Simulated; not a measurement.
# ZnC2O6, a composed functional: a self-consistent calculation at fixed positions

Program: an electronic-structure code (development build), plane waves with its own PAW datasets. The cell is a crystal's, with a point defect. It was generated, and needn't be a real material.

## Input

Lengths are in Å, energies in eV and positions fractional. Keys for the starting density, mixing and convergence are left out.

```yaml
crystal:
  lattice:
    - [4.664384, -0.008125, 0.003599]
    - [-2.339229, 4.080205, -0.001916]
    - [-2.330663, 1.362632, 5.101329]
  atoms:
    - { symbol: Zn, position: [0.553008, 0.535915, 0.525719] }
    - { symbol: C, position: [0.239869, 0.741666, 0.727896] }
    - { symbol: C, position: [0.719967, 0.228561, 0.254291] }
    - { symbol: O, position: [0.510794, 0.733278, 0.744851] }
    - { symbol: O, position: [0.228898, 0.0105, 0.744546] }
    - { symbol: O, position: [0.967378, 0.455493, 0.762505] }
    - { symbol: O, position: [0.461351, 0.243293, 0.236785] }
    - { symbol: O, position: [0.765936, 0.967061, 0.235851] }
    - { symbol: O, position: [0.018976, 0.53056, 0.243595] }
kpoints:
  mp_grid: { grid: [5, 5, 4], shift: [0.5, 0.0, 0.0] }
magnetization:
  spin_polarized: false
scf:
  occupations: { method: methfessel_paxton, width: 0.081 }
  lower_state_search: "off"
hamiltonian:
  pseudopotentials: { kind: paw }
  xc: { exchange: { pbe: 0.48, rpw86: 0.52 }, correlation: lyp }
basis:
  ecutwfc: 420
```

## Result

- Free energy: -7259.7467 eV per cell, -806.6385 eV per atom (its zero depends on the PAW datasets)
- Energy extrapolated to zero smearing: -7259.7457 eV per cell
- Valence electrons: 56
- k-points at the start of the run: 51
- Spin: not polarised

Electrons near each atom are the smooth valence density's integral over a sphere (radii in Å: Zn 1.40, C 1.06, O 0.95). The spheres may overlap, only waves up to 11 Å⁻¹ are summed, and the values aren't ionic charges.

| Atom | Electrons |
|---|---|
| Zn 1 | 11.35 |
| C 2 | 5.80 |
| C 3 | 5.52 |
| O 4 | 5.95 |
| O 5 | 5.74 |
| O 6 | 5.81 |
| O 7 | 5.95 |
| O 8 | 5.67 |
| O 9 | 5.62 |

Long-wave Fourier components of the smooth valence density, as its integral over the cell times exp(-iG·r), in electrons:

| h k l | d, Å | Re | Im |
|---|---|---|---|
| 0 0 1 | 5.103 | -9.23 | 1.66 |
| 0 1 0 | 3.939 | -8.98 | 2.38 |
| 1 -1 -1 | 3.918 | -8.28 | 0.16 |
| 1 0 0 | 3.910 | -7.89 | 2.59 |
| 0 1 1 | 3.598 | -2.60 | -5.14 |
| 1 -1 0 | 3.585 | -1.10 | -1.20 |
| 1 0 -1 | 3.573 | -1.87 | -1.28 |
| 0 1 -1 | 2.790 | 16.7 | -0.37 |
| 1 -1 -2 | 2.781 | 16.1 | 2.31 |
| 1 0 1 | 2.781 | 16.6 | -2.70 |
| 0 0 2 | 2.552 | -19.1 | -4.35 |
| 0 1 2 | 2.448 | -5.86 | 2.61 |
| 1 -1 1 | 2.445 | -8.06 | 1.50 |
| 1 0 -2 | 2.439 | -7.54 | -0.58 |

This state isn't known to be the ground state.
